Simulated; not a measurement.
# Al2PbTe4, r2SCAN: a self-consistent calculation at fixed positions

Program: an electronic-structure code (development build), plane waves with its own PAW datasets. The cell is a known structure type with other elements put in, then strained and with its atoms displaced. It was generated, and needn't be a real material.

## Input

Lengths are in Å, energies in eV and positions fractional. Keys for the starting density, mixing and convergence are left out.

```yaml
crystal:
  lattice:
    - [-0.056347, 6.049129, 0.078829]
    - [5.899104, -0.056347, 0.103027]
    - [2.816453, 2.91611, -6.198854]
  atoms:
    - { symbol: Al, position: [0.548453, 0.494733, 0.965604] }
    - { symbol: Pb, position: [0.985908, 0.969845, 0.998073] }
    - { symbol: Al, position: [0.762282, 0.243324, 0.448343] }
    - { symbol: Te, position: [0.388749, 0.361921, 0.774762] }
    - { symbol: Te, position: [0.608436, 0.122728, 0.25258] }
    - { symbol: Te, position: [0.858657, 0.878231, 0.741054] }
    - { symbol: Te, position: [0.087181, 0.606324, 0.226715] }
kpoints:
  mp_grid: { grid: [3, 4, 3], shift: [0.0, 0.0, 0.0] }
magnetization:
  spin_polarized: false
scf:
  occupations: { method: fermi_dirac }
  lower_state_search: "off"
hamiltonian:
  pseudopotentials: { kind: paw }
  xc: r2scan
basis:
  ecutwfc: 500
```

## Result

- Free energy: -40978.7554 eV per cell, -5854.1079 eV per atom (its zero depends on the PAW datasets)
- Energy extrapolated to zero smearing: -40978.7409 eV per cell
- Valence electrons: 84
- k-points at the start of the run: 19
- Spin: not polarised

Electrons near each atom are the smooth valence density's integral over a sphere (radii in Å: Al 1.40, Pb 1.40, Te 1.40). The spheres may overlap, only waves up to 11 Å⁻¹ are summed, and the values aren't ionic charges.

| Atom | Electrons |
|---|---|
| Al 1 | 2.30 |
| Pb 2 | 12.47 |
| Al 3 | 2.31 |
| Te 4 | 14.32 |
| Te 5 | 14.40 |
| Te 6 | 14.38 |
| Te 7 | 14.40 |

Long-wave Fourier components of the smooth valence density, as its integral over the cell times exp(-iG·r), in electrons:

| h k l | d, Å | Re | Im |
|---|---|---|---|
| 0 0 1 | 6.285 | 14.9 | -0.07 |
| 1 0 0 | 5.506 | 8.88 | 6.39 |
| 0 1 0 | 5.410 | 9.31 | -1.61 |
| 1 0 1 | 5.394 | 9.24 | -6.05 |
| 0 1 1 | 5.268 | 4.82 | 4.32 |
| 1 -1 0 | 4.263 | 9.56 | -4.34 |
| 1 1 1 | 4.181 | 8.04 | 9.56 |
| 1 1 0 | 3.551 | 4.14 | 44.4 |
| 1 -1 1 | 3.539 | 8.15 | 41.2 |
| 1 -1 -1 | 3.518 | 11.5 | -44.4 |
| 1 0 -1 | 3.487 | 7.70 | 0.13 |
| 0 1 -1 | 3.473 | 5.45 | 0.18 |
| 1 1 2 | 3.414 | 15.2 | -35.9 |
| 1 0 2 | 3.402 | 9.14 | -7.75 |

This state isn't known to be the ground state.
